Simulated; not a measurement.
# Se2LuCs, a composed functional: a self-consistent calculation at fixed positions

Program: an electronic-structure code (development build), plane waves with its own PAW datasets. The cell is a known structure type with other elements put in, then strained and with its atoms displaced. It was generated, and needn't be a real material.

## Input

Lengths are in Å, energies in eV and positions fractional. Keys for the starting density, mixing and convergence are left out.

```yaml
crystal:
  lattice:
    - [4.150844, 0.032107, -0.012201]
    - [-2.047617, 3.508242, 0.002013]
    - [-0.041793, -2.358523, 7.876408]
  atoms:
    - { symbol: Se, position: [0.249185, 0.458373, 0.711508] }
    - { symbol: Se, position: [0.723922, 0.527795, 0.322677] }
    - { symbol: Lu, position: [0.481461, 0.995443, 0.490366] }
    - { symbol: Cs, position: [0.001892, 0.023747, 0.010343] }
kpoints:
  mp_grid: { grid: [3, 3, 1], shift: [0, 0, 0] }
magnetization:
  spin_polarized: false
scf:
  occupations: { method: fermi_dirac, width: 0.0403 }
hamiltonian:
  pseudopotentials: { kind: paw }
  xc:
    exchange: pbe
    correlation: pbe
    exx: { coeff: 0.369, omega: 0.244 }
basis:
  ecutwfc: 420
```

## Result

The hybrid ran on the mesh above. Its free energy and density were then corrected to a 5×5×3 mesh, by adding the change that a PBE run showed between the two meshes.

- Free energy: -31359.8719 eV per cell, -7839.9680 eV per atom (its zero depends on the PAW datasets)
- Valence electrons: 66
- k-points at the start of the run: 5
- Spin: not polarised

Electrons near each atom are the smooth valence density's integral over a sphere (radii in Å: Se 1.40, Lu 1.40, Cs 1.40). The spheres may overlap, only waves up to 11 Å⁻¹ are summed, and the values aren't ionic charges.

| Atom | Electrons |
|---|---|
| Se 1 | 15.14 |
| Se 2 | 15.30 |
| Lu 3 | 22.79 |
| Cs 4 | 6.73 |

Long-wave Fourier components of the smooth valence density, as its integral over the cell times exp(-iG·r), in electrons:

| h k l | d, Å | Re | Im |
|---|---|---|---|
| 0 0 1 | 7.874 | -26.1 | -0.70 |
| 0 0 2 | 3.937 | 4.80 | 5.89 |
| 1 0 0 | 3.557 | -16.4 | -2.36 |
| 1 -1 0 | 3.515 | -7.48 | -0.81 |
| 0 1 -1 | 3.486 | -11.5 | 0.72 |
| 1 0 -1 | 3.450 | 0.92 | -2.91 |
| 1 -1 1 | 3.398 | -1.76 | 4.54 |
| 0 1 0 | 3.375 | -1.10 | -1.05 |
| 1 0 1 | 3.066 | 41.7 | 2.31 |
| 1 -1 -1 | 3.049 | 37.8 | 3.74 |
| 0 1 -2 | 3.029 | 39.1 | 3.39 |
| 1 0 -2 | 2.873 | 0.24 | 4.80 |
| 1 -1 2 | 2.834 | -5.49 | -4.86 |
| 0 1 1 | 2.822 | -2.68 | -2.74 |

This state isn't known to be the ground state.
